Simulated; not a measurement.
# Y2GeTaO6, a composed functional: a self-consistent calculation at fixed positions

Program: an electronic-structure code (development build), plane waves with its own PAW datasets. The cell is a known structure type with other elements put in, at an estimated volume. It was generated, and needn't be a real material.

## Input

Lengths are in Å, energies in eV and positions fractional. Keys for the starting density, mixing and convergence are left out.

```yaml
crystal:
  lattice:
    - [0.0, 5.489263, 0.0]
    - [5.489263, 0.0, 0.0]
    - [2.744632, 2.744632, -3.891541]
  atoms:
    - { symbol: "Y", position: [0.75, 0.25, 0.5] }
    - { symbol: "Y", position: [0.25, 0.75, 0.5] }
    - { symbol: Ge, position: [0.0, 0.0, 0.0] }
    - { symbol: Ta, position: [0.5, 0.5, 0.0] }
    - { symbol: O, position: [0.2641, 0.2641, 0.4718] }
    - { symbol: O, position: [0.7359, 0.7359, 0.5282] }
    - { symbol: O, position: [0.28, 0.2229, 0.0] }
    - { symbol: O, position: [0.2229, 0.72, 0.0] }
    - { symbol: O, position: [0.72, 0.7771, 0.0] }
    - { symbol: O, position: [0.7771, 0.28, 0.0] }
kpoints:
  mp_grid: { grid: [2, 2, 3], shift: [0, 0, 0] }
magnetization:
  spin_polarized: false
scf:
  occupations: { method: methfessel_paxton, width: 0.0229 }
hamiltonian:
  pseudopotentials: { kind: paw }
  xc: { exchange: pbesol, correlation: pbesol, exx: { coeff: 0.141 } }
basis:
  ecutwfc: 420
```

## Result

The hybrid ran on the mesh above. Its free energy and density were then corrected to a 4×4×5 mesh, by adding the change that a PBEsol run showed between the two meshes.

- Free energy: -25072.3345 eV per cell, -2507.2335 eV per atom (its zero depends on the PAW datasets)
- Valence electrons: 85
- k-points at the start of the run: 8
- Spin: not polarised

Electrons near each atom are the smooth valence density's integral over a sphere (radii in Å: Y 1.40, Ge 1.40, Ta 1.40, O 0.95). The spheres may overlap, only waves up to 11 Å⁻¹ are summed, and the values aren't ionic charges.

| Atom | Electrons |
|---|---|
| Y 1 | 8.74 |
| Y 2 | 8.74 |
| Ge 3 | 13.88 |
| Ta 4 | 12.97 |
| O 5 | 5.84 |
| O 6 | 5.84 |
| O 7 | 5.79 |
| O 8 | 5.79 |
| O 9 | 5.79 |
| O 10 | 5.79 |

Long-wave Fourier components of the smooth valence density, as its integral over the cell times exp(-iG·r), in electrons:

| h k l | d, Å | Re | Im |
|---|---|---|---|
| 0 1 0 | 4.486 | 1.12 | 0.00 |
| 0 1 1 | 4.486 | 1.12 | 0.00 |
| 1 0 0 | 4.486 | 1.12 | 0.00 |
| 1 0 1 | 4.486 | 1.12 | 0.00 |
| 0 0 1 | 3.892 | 16.2 | 0.00 |
| 1 -1 0 | 3.881 | 15.3 | 0.00 |
| 1 1 1 | 3.881 | 15.3 | 0.00 |
| 1 1 2 | 2.748 | 15.5 | 0.00 |
| 1 -1 1 | 2.748 | 15.5 | 0.00 |
| 1 -1 -1 | 2.748 | 15.5 | 0.00 |
| 1 1 0 | 2.748 | 15.5 | 0.00 |
| 0 2 1 | 2.745 | 17.0 | 0.00 |
| 2 0 1 | 2.745 | 17.0 | 0.00 |
| 0 1 2 | 2.346 | 5.39 | 0.00 |

This state isn't known to be the ground state.
